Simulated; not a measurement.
# Cu4Se8, r2SCAN: a self-consistent calculation at fixed positions

Program: an electronic-structure code (development build), plane waves with its own PAW datasets. The cell is a known structure type with other elements put in, at an estimated volume. It was generated, and needn't be a real material.

## Input

Lengths are in Å, energies in eV and positions fractional. Keys for the starting density, mixing and convergence are left out.

```yaml
crystal:
  lattice:
    - [5.912047, 0.0, 0.0]
    - [0.0, 5.912047, 0.0]
    - [0.0, 0.0, 5.912047]
  atoms:
    - { symbol: Cu, position: [0.0, 0.0, 0.0] }
    - { symbol: Cu, position: [0.5, 0.0, 0.5] }
    - { symbol: Cu, position: [0.5, 0.5, 0.0] }
    - { symbol: Cu, position: [0.0, 0.5, 0.5] }
    - { symbol: Se, position: [0.38065, 0.38065, 0.38065] }
    - { symbol: Se, position: [0.11935, 0.61935, 0.88065] }
    - { symbol: Se, position: [0.88065, 0.11935, 0.61935] }
    - { symbol: Se, position: [0.61935, 0.88065, 0.11935] }
    - { symbol: Se, position: [0.61935, 0.61935, 0.61935] }
    - { symbol: Se, position: [0.88065, 0.38065, 0.11935] }
    - { symbol: Se, position: [0.11935, 0.88065, 0.38065] }
    - { symbol: Se, position: [0.38065, 0.11935, 0.88065] }
kpoints:
  mp_grid: { grid: [3, 3, 3], shift: [0.5, 0.5, 0.5] }
magnetization:
  spin_polarized: false
scf:
  occupations: { method: fermi_dirac }
  lower_state_search: "off"
hamiltonian:
  pseudopotentials: { kind: paw }
  xc: r2scan
basis:
  ecutwfc: 500
```

## Result

- Free energy: -70350.6934 eV per cell, -5862.5578 eV per atom (its zero depends on the PAW datasets)
- Energy extrapolated to zero smearing: -70350.6196 eV per cell
- Valence electrons: 204
- k-points at the start of the run: 4
- Spin: not polarised

Electrons near each atom are the smooth valence density's integral over a sphere (radii in Å: Cu 1.40, Se 1.40). The spheres may overlap, only waves up to 11 Å⁻¹ are summed, and the values aren't ionic charges.

| Atom | Electrons |
|---|---|
| Cu 1 | 18.92 |
| Cu 2 | 18.92 |
| Cu 3 | 18.92 |
| Cu 4 | 18.92 |
| Se 5 | 15.13 |
| Se 6 | 15.13 |
| Se 7 | 15.13 |
| Se 8 | 15.13 |
| Se 9 | 15.13 |
| Se 10 | 15.13 |
| Se 11 | 15.13 |
| Se 12 | 15.13 |

Long-wave Fourier components of the smooth valence density, as its integral over the cell times exp(-iG·r), in electrons:

| h k l | d, Å | Re | Im |
|---|---|---|---|
| 1 1 1 | 3.413 | 24.8 | 0.00 |
| 1 1 -1 | 3.413 | 24.8 | 0.00 |
| 1 -1 1 | 3.413 | 24.8 | 0.00 |
| 1 -1 -1 | 3.413 | 24.8 | 0.00 |
| 0 0 2 | 2.956 | 64.0 | 0.00 |
| 0 2 0 | 2.956 | 64.0 | 0.00 |
| 2 0 0 | 2.956 | 64.0 | 0.00 |
| 0 2 1 | 2.644 | 54.0 | 0.00 |
| 0 2 -1 | 2.644 | -54.0 | 0.00 |
| 1 0 2 | 2.644 | 54.0 | 0.00 |
| 1 0 -2 | 2.644 | -54.0 | 0.00 |
| 2 1 0 | 2.644 | 54.0 | 0.00 |
| 2 -1 0 | 2.644 | -54.0 | 0.00 |
| 1 1 2 | 2.414 | -36.9 | 0.00 |

This state isn't known to be the ground state.
